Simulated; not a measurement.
# PdOK3, r2SCAN with spin-orbit coupling: a self-consistent calculation at fixed positions

Program: an electronic-structure code (development build), plane waves with its own PAW datasets. The cell is a known structure type with other elements put in, then strained and with its atoms displaced. It was generated, and needn't be a real material.

## Input

Lengths are in Å, energies in eV and positions fractional. Keys for the starting density, mixing and convergence are left out.

```yaml
crystal:
  lattice:
    - [5.306343, 0.049778, 0.086782]
    - [0.049778, 5.222774, 0.06252]
    - [0.086782, 0.06252, 5.134531]
  atoms:
    - { symbol: Pd, position: [0.001577, 0.02082, 0.018192], spin: 1, spin_axis: [0.0169, 0.01217, 0.99978] }
    - { symbol: O, position: [0.504206, 0.509525, 0.510875] }
    - { symbol: K, position: [0.48078, 0.510989, 0.011152] }
    - { symbol: K, position: [0.015477, 0.524245, 0.531436] }
    - { symbol: K, position: [0.510813, 0.006304, 0.518416] }
kpoints:
  mp_grid: { grid: [4, 4, 4], shift: [0.5, 0.5, 0.5] }
magnetization:
  noncollinear: true
  spin_orbit: true
scf:
  occupations: { method: cold, width: 0.2281 }
hamiltonian:
  pseudopotentials: { kind: paw_fr }
  xc: r2scan
basis:
  ecutwfc: 500
```

## Result

- Free energy: -12172.2539 eV per cell, -2434.4508 eV per atom (its zero depends on the PAW datasets)
- Energy extrapolated to zero smearing: -12172.3043 eV per cell
- Valence electrons: 51
- k-points at the start of the run: 64
- Spin: spinor wavefunctions
- Total spin moment of the cell: about (0.0, 0.0, 1.2) μB

Electrons near each atom are the smooth valence density's integral over a sphere (radii in Å: Pd 1.40, O 0.95, K 1.40). The spheres may overlap, only waves up to 11 Å⁻¹ are summed, and the values aren't ionic charges. The spin moments are the program's own, under a smooth weight round each atom that overlaps its neighbours', so an atom can show some of a neighbour's spin and they needn't add up to the total.

| Atom | Electrons | Spin moment (x, y, z), μB |
|---|---|---|
| Pd 1 | 17.14 | 0.00, 0.00, 0.21 |
| O 2 | 5.54 | 0.01, 0.00, 0.34 |
| K 3 | 7.88 | 0.00, 0.00, 0.03 |
| K 4 | 7.87 | 0.00, 0.00, 0.01 |
| K 5 | 7.88 | 0.00, 0.00, 0.01 |

Long-wave Fourier components of the smooth valence density, as its integral over the cell times exp(-iG·r), in electrons:

| h k l | d, Å | Re | Im |
|---|---|---|---|
| 1 0 0 | 5.303 | 2.76 | -1.07 |
| 0 1 0 | 5.221 | 2.68 | -0.41 |
| 0 0 1 | 5.131 | 2.73 | 0.33 |
| 1 1 0 | 3.755 | 13.0 | 0.05 |
| 1 0 1 | 3.750 | 13.0 | -1.86 |
| 0 1 1 | 3.704 | 12.2 | -4.25 |
| 1 -1 0 | 3.687 | 12.7 | 2.75 |
| 1 0 -1 | 3.629 | 12.8 | 0.17 |
| 0 1 -1 | 3.617 | 12.8 | -0.37 |
| 1 1 1 | 3.090 | 22.0 | -5.80 |
| 1 -1 1 | 3.003 | 22.3 | -0.60 |
| 1 -1 -1 | 2.986 | 21.6 | 5.26 |
| 1 1 -1 | 2.974 | 22.1 | 0.16 |
| 2 0 0 | 2.652 | 27.8 | -0.81 |

This state isn't known to be the ground state.
